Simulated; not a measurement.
# Rh4Tb2, r2SCAN +U: a self-consistent calculation at fixed positions

Program: an electronic-structure code (development build), plane waves with its own PAW datasets. The cell matches entry 1537881 of the Crystallography Open Database, at 1.046 times its volume per atom.

## Input

Lengths are in Å, energies in eV and positions fractional. Keys for the starting density, mixing and convergence are left out.

```yaml
crystal:
  lattice:
    - [0.0, 3.80238838, 3.80238838]
    - [3.80238838, 0.0, 3.80238838]
    - [3.80238838, 3.80238838, 0.0]
  atoms:
    - { symbol: Rh, position: [0.625, 0.625, 0.625] }
    - { symbol: Rh, position: [0.125, 0.625, 0.625] }
    - { symbol: Rh, position: [0.625, 0.625, 0.125] }
    - { symbol: Rh, position: [0.625, 0.125, 0.625] }
    - { symbol: Tb, position: [0.0, 0.0, 0.0] }
    - { symbol: Tb, position: [0.25, 0.25, 0.25] }
kpoints:
  mp_grid: { grid: [4, 4, 4], shift: [0.0, 0.0, 0.0] }
magnetization:
  spin_polarized: true
scf:
  occupations: { method: fermi_dirac }
hamiltonian:
  pseudopotentials: { kind: paw }
  xc: r2scan
  hubbard:
    projectors: all-electron-ortho-atomic
    sites: [{ species: Tb, l: f, u_eff: 6.59 }]
basis:
  ecutwfc: 500
```

## Result

- Free energy: -45578.9781 eV per cell, -7596.4963 eV per atom (its zero depends on the PAW datasets)
- Energy extrapolated to zero smearing: -45578.9025 eV per cell
- Valence electrons: 106
- k-points at the start of the run: 8
- Spin: collinear
- Total spin moment of the cell: about 11.8 μB

Electrons near each atom are the smooth valence density's integral over a sphere (radii in Å: Rh 1.40, Tb 1.40). The spheres may overlap, only waves up to 11 Å⁻¹ are summed, and the values aren't ionic charges. The spin moments are the program's own, from other spheres that don't overlap.

| Atom | Electrons | Spin moment, μB |
|---|---|---|
| Rh 1 | 16.36 | -0.20 |
| Rh 2 | 16.36 | -0.20 |
| Rh 3 | 16.36 | -0.20 |
| Rh 4 | 16.36 | -0.20 |
| Tb 5 | 16.73 | 6.16 |
| Tb 6 | 16.73 | 6.16 |

Long-wave Fourier components of the smooth valence density, as its integral over the cell times exp(-iG·r), in electrons:

| h k l | d, Å | Re | Im |
|---|---|---|---|
| 0 0 1 | 4.391 | -4.73 | 4.73 |
| 0 1 0 | 4.391 | -4.73 | 4.73 |
| 1 0 0 | 4.391 | -4.73 | 4.73 |
| 1 1 1 | 4.391 | -4.73 | -4.73 |
| 0 1 -1 | 2.689 | 20.8 | 0.00 |
| 1 0 -1 | 2.689 | 20.8 | 0.00 |
| 1 1 2 | 2.689 | 20.8 | 0.00 |
| 1 -1 0 | 2.689 | 20.8 | 0.00 |
| 1 2 1 | 2.689 | 20.8 | 0.00 |
| 2 1 1 | 2.689 | 20.8 | 0.00 |
| 0 1 2 | 2.293 | 20.4 | 20.4 |
| 0 2 1 | 2.293 | 20.4 | 20.4 |
| 1 0 2 | 2.293 | 20.4 | 20.4 |
| 1 1 -1 | 2.293 | 20.4 | -20.4 |

This state isn't known to be the ground state. An open f shell has many self-consistent states, and a run often ends in a higher one.
